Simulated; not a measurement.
# B, a composed functional: a self-consistent calculation at fixed positions

Program: an electronic-structure code (development build), plane waves with its own PAW datasets. The system is an isolated atom, molecule or cluster in a periodic box.

## Input

Lengths are in Å, energies in eV and positions fractional. Keys for the starting density, mixing and convergence are left out.

```yaml
crystal:
  lattice:
    - [7.294765, 0.0, 0.0]
    - [0.0, 7.294765, 0.0]
    - [0.0, 0.0, 7.294765]
  atoms:
    - { symbol: B, position: [0.5, 0.5, 0.5], spin: 1.0 }
kpoints:
  mp_grid: { grid: [1, 1, 1], shift: [0.0, 0.0, 0.0] }
magnetization:
  spin_polarized: true
scf:
  occupations: { method: fermi_dirac }
hamiltonian:
  pseudopotentials: { kind: paw }
  xc:
    exchange: { pbe: { weight: 1.0, kappa: 0.92, mu: 0.1618 } }
    correlation: pbesol
basis:
  ecutwfc: 420
```

## Result

- Free energy: -148.1037 eV per cell, -148.1037 eV per atom (its zero depends on the PAW datasets)
- Energy extrapolated to zero smearing: -148.0451 eV per cell
- Valence electrons: 3
- k-points at the start of the run: 1 (the crystal's symmetry wasn't imposed)
- Spin: collinear
- Total spin moment of the cell: about 1.0 μB

Electrons near each atom are the smooth valence density's integral over a sphere (radii in Å: B 1.15). The spheres may overlap, only waves up to 11 Å⁻¹ are summed, and the values aren't ionic charges. The spin moments are the program's own, from other spheres that don't overlap.

| Atom | Electrons | Spin moment, μB |
|---|---|---|
| B 1 | 1.88 | 0.99 |

Long-wave Fourier components of the smooth valence density, as its integral over the cell times exp(-iG·r), in electrons:

| h k l | d, Å | Re | Im |
|---|---|---|---|
| 0 0 1 | 7.295 | -2.51 | 0.00 |
| 0 1 0 | 7.295 | -2.52 | 0.00 |
| 1 0 0 | 7.295 | -2.52 | 0.00 |
| 0 1 1 | 5.158 | 2.05 | 0.00 |
| 0 1 -1 | 5.158 | 2.21 | 0.00 |
| 1 0 1 | 5.158 | 2.21 | 0.00 |
| 1 0 -1 | 5.158 | 2.05 | 0.00 |
| 1 1 0 | 5.158 | 2.21 | 0.00 |
| 1 -1 0 | 5.158 | 2.05 | 0.00 |
| 1 1 1 | 4.212 | -1.88 | 0.00 |
| 1 1 -1 | 4.212 | -1.88 | 0.00 |
| 1 -1 1 | 4.212 | -1.88 | 0.00 |
| 1 -1 -1 | 4.212 | -1.61 | 0.00 |
| 0 0 2 | 3.647 | 1.54 | 0.00 |

This state isn't known to be the ground state.
